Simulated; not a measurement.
# Tb4As4, PBE: a self-consistent calculation at fixed positions

Program: an electronic-structure code (development build), plane waves with its own PAW datasets. The cell is strained, with displaced atoms. It was generated, and needn't be a real material.

## Input

Lengths are in Å, energies in eV and positions fractional. Keys for the starting density, mixing and convergence are left out.

```yaml
crystal:
  lattice:
    - [-2.882482, 5.851506, 2.924953]
    - [2.907013, -2.897602, 5.818136]
    - [2.868213, 2.906655, 0.023926]
  atoms:
    - { symbol: Tb, position: [0.259582, 0.369417, 0.878346] }
    - { symbol: Tb, position: [0.252746, 0.869902, 0.396231] }
    - { symbol: Tb, position: [0.758533, 0.120764, 0.599614] }
    - { symbol: Tb, position: [0.746486, 0.641432, 0.130596] }
    - { symbol: As, position: [0.99335, 0.012682, 0.036882] }
    - { symbol: As, position: [0.991057, 0.487199, 0.489021] }
    - { symbol: As, position: [0.50666, 0.753131, 0.755072] }
    - { symbol: As, position: [0.482362, 0.241662, 0.27623] }
kpoints:
  mp_grid: { grid: [3, 3, 5], shift: [0.5, 0.5, 0.5] }
magnetization:
  spin_polarized: false
scf:
  occupations: { method: fermi_dirac }
  lower_state_search: "off"
hamiltonian:
  pseudopotentials: { kind: paw }
  xc: pbe
basis:
  ecutwfc: 420
```

## Result

- Free energy: -59189.7501 eV per cell, -7398.7188 eV per atom (its zero depends on the PAW datasets)
- Energy extrapolated to zero smearing: -59188.1398 eV per cell
- Valence electrons: 136
- k-points at the start of the run: 23
- Spin: not polarised

Electrons near each atom are the smooth valence density's integral over a sphere (radii in Å: Tb 1.40, As 1.40). The spheres may overlap, only waves up to 11 Å⁻¹ are summed, and the values aren't ionic charges.

| Atom | Electrons |
|---|---|
| Tb 1 | 16.89 |
| Tb 2 | 16.84 |
| Tb 3 | 16.93 |
| Tb 4 | 16.86 |
| As 5 | 14.27 |
| As 6 | 14.16 |
| As 7 | 14.25 |
| As 8 | 14.20 |

Long-wave Fourier components of the smooth valence density, as its integral over the cell times exp(-iG·r), in electrons:

| h k l | d, Å | Re | Im |
|---|---|---|---|
| 0 1 0 | 7.014 | 2.66 | -0.76 |
| 1 0 0 | 6.714 | -0.71 | 0.41 |
| 1 -1 0 | 5.330 | 3.69 | 3.75 |
| 1 1 0 | 4.480 | -2.82 | -1.30 |
| 1 0 1 | 3.926 | 1.63 | -4.24 |
| 0 0 1 | 3.887 | -4.64 | -4.21 |
| 0 2 0 | 3.507 | -3.94 | -0.48 |
| 1 -1 1 | 3.494 | 6.05 | 0.84 |
| 0 1 1 | 3.481 | -2.32 | -0.22 |
| 1 1 1 | 3.361 | -7.28 | 0.15 |
| 2 0 0 | 3.357 | -7.14 | 6.38 |
| 1 -2 0 | 3.354 | -6.63 | 2.24 |
| 0 1 -1 | 3.324 | -6.90 | 3.99 |
| 2 -1 0 | 3.254 | -5.96 | 3.02 |

This state isn't known to be the ground state.
